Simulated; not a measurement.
# Tl2LuIO4, a composed functional: a self-consistent calculation at fixed positions

Program: an electronic-structure code (development build), plane waves with its own PAW datasets. The cell is a known structure type with other elements put in, then strained and with its atoms displaced. It was generated, and needn't be a real material.

## Input

Lengths are in Å, energies in eV and positions fractional. Keys for the starting density, mixing and convergence are left out.

```yaml
crystal:
  lattice:
    - [3.891905, 0.032374, 0.015307]
    - [0.032374, 3.874636, 0.029916]
    - [0.037154, 0.072614, 9.570422]
  atoms:
    - { symbol: Tl, position: [0.475563, 0.494666, 0.738788] }
    - { symbol: Tl, position: [0.444367, 0.501035, 0.256221] }
    - { symbol: Lu, position: [0.023412, 0.985618, 0.007875] }
    - { symbol: I, position: [0.010523, 0.996882, 0.502328] }
    - { symbol: O, position: [0.46468, 0.982321, 0.859212] }
    - { symbol: O, position: [0.999902, 0.533673, 0.846123] }
    - { symbol: O, position: [0.452381, 0.05892, 0.163166] }
    - { symbol: O, position: [0.991666, 0.530246, 0.153957] }
kpoints:
  mp_grid: { grid: [3, 3, 1], shift: [0, 0, 0] }
magnetization:
  spin_polarized: false
scf:
  occupations: { method: cold, width: 0.0309 }
hamiltonian:
  pseudopotentials: { kind: paw }
  xc:
    exchange: pbe
    correlation: pbe
    exx: { coeff: 0.351, omega: 0.102 }
basis:
  ecutwfc: 420
```

## Result

The hybrid ran on the mesh above. Its free energy and density were then corrected to a 5×5×2 mesh, by adding the change that a PBE run showed between the two meshes.

- Free energy: -47417.0370 eV per cell, -5927.1296 eV per atom (its zero depends on the PAW datasets)
- Valence electrons: 92
- k-points at the start of the run: 5
- Spin: not polarised

Electrons near each atom are the smooth valence density's integral over a sphere (radii in Å: Tl 1.40, Lu 1.40, I 1.40, O 0.95). The spheres may overlap, only waves up to 11 Å⁻¹ are summed, and the values aren't ionic charges.

| Atom | Electrons |
|---|---|
| Tl 1 | 11.16 |
| Tl 2 | 11.46 |
| Lu 3 | 22.80 |
| I 4 | 15.08 |
| O 5 | 5.69 |
| O 6 | 5.66 |
| O 7 | 5.77 |
| O 8 | 5.76 |

Long-wave Fourier components of the smooth valence density, as its integral over the cell times exp(-iG·r), in electrons:

| h k l | d, Å | Re | Im |
|---|---|---|---|
| 0 0 1 | 9.569 | 19.9 | -1.41 |
| 0 0 2 | 4.785 | 7.43 | -2.51 |
| 1 0 0 | 3.891 | 15.5 | -10.3 |
| 0 1 0 | 3.874 | 14.5 | 2.53 |
| 1 0 1 | 3.614 | 6.16 | -3.94 |
| 0 1 1 | 3.610 | 6.38 | 1.18 |
| 1 0 -1 | 3.595 | 9.82 | -2.22 |
| 0 1 -1 | 3.572 | 9.69 | 2.85 |
| 0 0 3 | 3.190 | -8.96 | -0.11 |
| 0 1 2 | 3.033 | 39.5 | 1.09 |
| 1 0 2 | 3.030 | 39.9 | -1.12 |
| 1 0 -2 | 3.008 | 40.1 | 2.99 |
| 0 1 -2 | 2.989 | 42.9 | 2.72 |
| 1 1 0 | 2.768 | 20.9 | 2.32 |

This state isn't known to be the ground state.
